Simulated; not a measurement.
# CaMgC2O6, PBE: a self-consistent calculation at fixed positions

Program: an electronic-structure code (development build), plane waves with its own PAW datasets. The cell is strained, with displaced atoms. It was generated, and needn't be a real material.

## Input

Lengths are in Å, energies in eV and positions fractional. Keys for the starting density, mixing and convergence are left out.

```yaml
crystal:
  lattice:
    - [2.38683, 4.191927, -0.008647]
    - [-2.402759, 4.201123, 0.056079]
    - [-2.469277, 1.433826, 5.288529]
  atoms:
    - { symbol: Ca, position: [0.977172, 0.012147, 0.992536] }
    - { symbol: Mg, position: [0.507885, 0.995706, 0.498848] }
    - { symbol: C, position: [0.234199, 0.524763, 0.726187] }
    - { symbol: C, position: [0.759686, 0.496183, 0.271474] }
    - { symbol: O, position: [0.475219, 0.235538, 0.732987] }
    - { symbol: O, position: [0.259647, 0.766775, 0.723528] }
    - { symbol: O, position: [0.965133, 0.549977, 0.729587] }
    - { symbol: O, position: [0.511129, 0.769784, 0.270626] }
    - { symbol: O, position: [0.722688, 0.228385, 0.271572] }
    - { symbol: O, position: [0.037769, 0.455809, 0.27029] }
kpoints:
  mp_grid: { grid: [5, 5, 4], shift: [0.5, 0.5, 0.5] }
magnetization:
  spin_polarized: false
scf:
  occupations: { method: fermi_dirac }
  lower_state_search: "off"
hamiltonian:
  pseudopotentials: { kind: paw }
  xc: pbe
basis:
  ecutwfc: 420
```

## Result

- Free energy: -7653.3295 eV per cell, -765.3329 eV per atom (its zero depends on the PAW datasets)
- Energy extrapolated to zero smearing: -7653.3295 eV per cell
- Valence electrons: 64
- k-points at the start of the run: 50
- Spin: not polarised

Electrons near each atom are the smooth valence density's integral over a sphere (radii in Å: Ca 1.40, Mg 1.40, C 1.06, O 0.95). The spheres may overlap, only waves up to 11 Å⁻¹ are summed, and the values aren't ionic charges.

| Atom | Electrons |
|---|---|
| Ca 1 | 8.52 |
| Mg 2 | 9.61 |
| C 3 | 6.48 |
| C 4 | 5.87 |
| O 5 | 6.04 |
| O 6 | 6.08 |
| O 7 | 6.09 |
| O 8 | 6.04 |
| O 9 | 5.87 |
| O 10 | 6.05 |

Long-wave Fourier components of the smooth valence density, as the integral over the cell of the density times exp(-iG·r), in electrons:

| h k l | d, Å | Re | Im |
|---|---|---|---|
| 0 0 1 | 5.247 | -5.99 | 0.30 |
| 0 1 1 | 4.056 | -2.75 | -1.08 |
| 1 1 0 | 4.043 | -3.49 | 1.62 |
| 1 0 0 | 3.998 | -2.07 | 0.81 |
| 1 1 1 | 3.720 | 1.42 | 0.68 |
| 1 0 -1 | 3.700 | 0.76 | -0.26 |
| 0 1 0 | 3.638 | 2.13 | 0.16 |
| 0 1 2 | 2.903 | 23.6 | 0.24 |
| 1 1 -1 | 2.854 | 23.1 | -0.19 |
| 1 0 1 | 2.831 | 23.4 | 1.52 |
| 0 0 2 | 2.623 | -15.4 | 0.44 |
| 1 1 2 | 2.532 | 2.50 | -0.22 |
| 1 0 -2 | 2.530 | 2.03 | 1.38 |
| 0 1 -1 | 2.477 | 1.79 | -0.77 |

This state isn't known to be the ground state.
